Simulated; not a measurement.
# O8Bi2Mo2, r2SCAN: a self-consistent calculation at fixed positions

Program: an electronic-structure code (development build), plane waves with its own PAW datasets. The cell is a known structure type with other elements put in, at an estimated volume. It was generated, and needn't be a real material.

## Input

Lengths are in Å, energies in eV and positions fractional. Keys for the starting density, mixing and convergence are left out.

```yaml
crystal:
  lattice:
    - [0.0, 5.421151, 0.0]
    - [5.421151, 0.0, 0.0]
    - [2.710576, 2.710576, -5.866797]
  atoms:
    - { symbol: O, position: [0.235, 0.345, 0.81] }
    - { symbol: O, position: [0.095, 0.205, 0.31] }
    - { symbol: O, position: [0.955, 0.845, 0.81] }
    - { symbol: O, position: [0.595, 0.485, 0.31] }
    - { symbol: O, position: [0.515, 0.905, 0.69] }
    - { symbol: O, position: [0.655, 0.045, 0.19] }
    - { symbol: O, position: [0.795, 0.405, 0.69] }
    - { symbol: O, position: [0.155, 0.765, 0.19] }
    - { symbol: Bi, position: [0.5, 0.5, 0.0] }
    - { symbol: Bi, position: [0.25, 0.75, 0.5] }
    - { symbol: Mo, position: [0.0, 0.0, 0.0] }
    - { symbol: Mo, position: [0.75, 0.25, 0.5] }
kpoints:
  mp_grid: { grid: [4, 4, 3], shift: [0.0, 0.0, 0.0] }
magnetization:
  spin_polarized: false
scf:
  occupations: { method: fermi_dirac }
  lower_state_search: "off"
hamiltonian:
  pseudopotentials: { kind: paw }
  xc: r2scan
basis:
  ecutwfc: 500
```

## Result

- Free energy: -39304.4788 eV per cell, -3275.3732 eV per atom (its zero depends on the PAW datasets)
- Energy extrapolated to zero smearing: -39304.3576 eV per cell
- Valence electrons: 106
- k-points at the start of the run: 26
- Spin: not polarised

Electrons near each atom are the smooth valence density's integral over a sphere (radii in Å: O 0.95, Bi 1.40, Mo 1.40). The spheres may overlap, only waves up to 11 Å⁻¹ are summed, and the values aren't ionic charges.

| Atom | Electrons |
|---|---|
| O 1 | 5.67 |
| O 2 | 5.67 |
| O 3 | 5.67 |
| O 4 | 5.67 |
| O 5 | 5.67 |
| O 6 | 5.67 |
| O 7 | 5.67 |
| O 8 | 5.67 |
| Bi 9 | 12.46 |
| Bi 10 | 12.46 |
| Mo 11 | 13.12 |
| Mo 12 | 13.12 |

Long-wave Fourier components of the smooth valence density, as its integral over the cell times exp(-iG·r), in electrons:

| h k l | d, Å | Re | Im |
|---|---|---|---|
| 0 1 0 | 4.921 | 1.29 | -1.29 |
| 1 0 0 | 4.921 | 1.29 | 1.29 |
| 0 1 1 | 4.921 | 1.29 | 1.29 |
| 1 0 1 | 4.921 | 1.29 | -1.29 |
| 1 1 0 | 3.209 | 32.6 | 0.00 |
| 1 1 2 | 3.209 | 32.6 | 0.00 |
| 1 -1 1 | 3.209 | 32.6 | 0.00 |
| 1 -1 -1 | 3.209 | 32.6 | 0.00 |
| 0 1 2 | 3.172 | 4.16 | -4.16 |
| 0 1 -1 | 3.172 | 4.16 | 4.16 |
| 1 0 2 | 3.172 | 4.16 | 4.16 |
| 1 0 -1 | 3.172 | 4.16 | -4.16 |
| 0 0 2 | 2.933 | 4.10 | 0.00 |
| 0 2 1 | 2.711 | 7.79 | 0.00 |

This state isn't known to be the ground state.
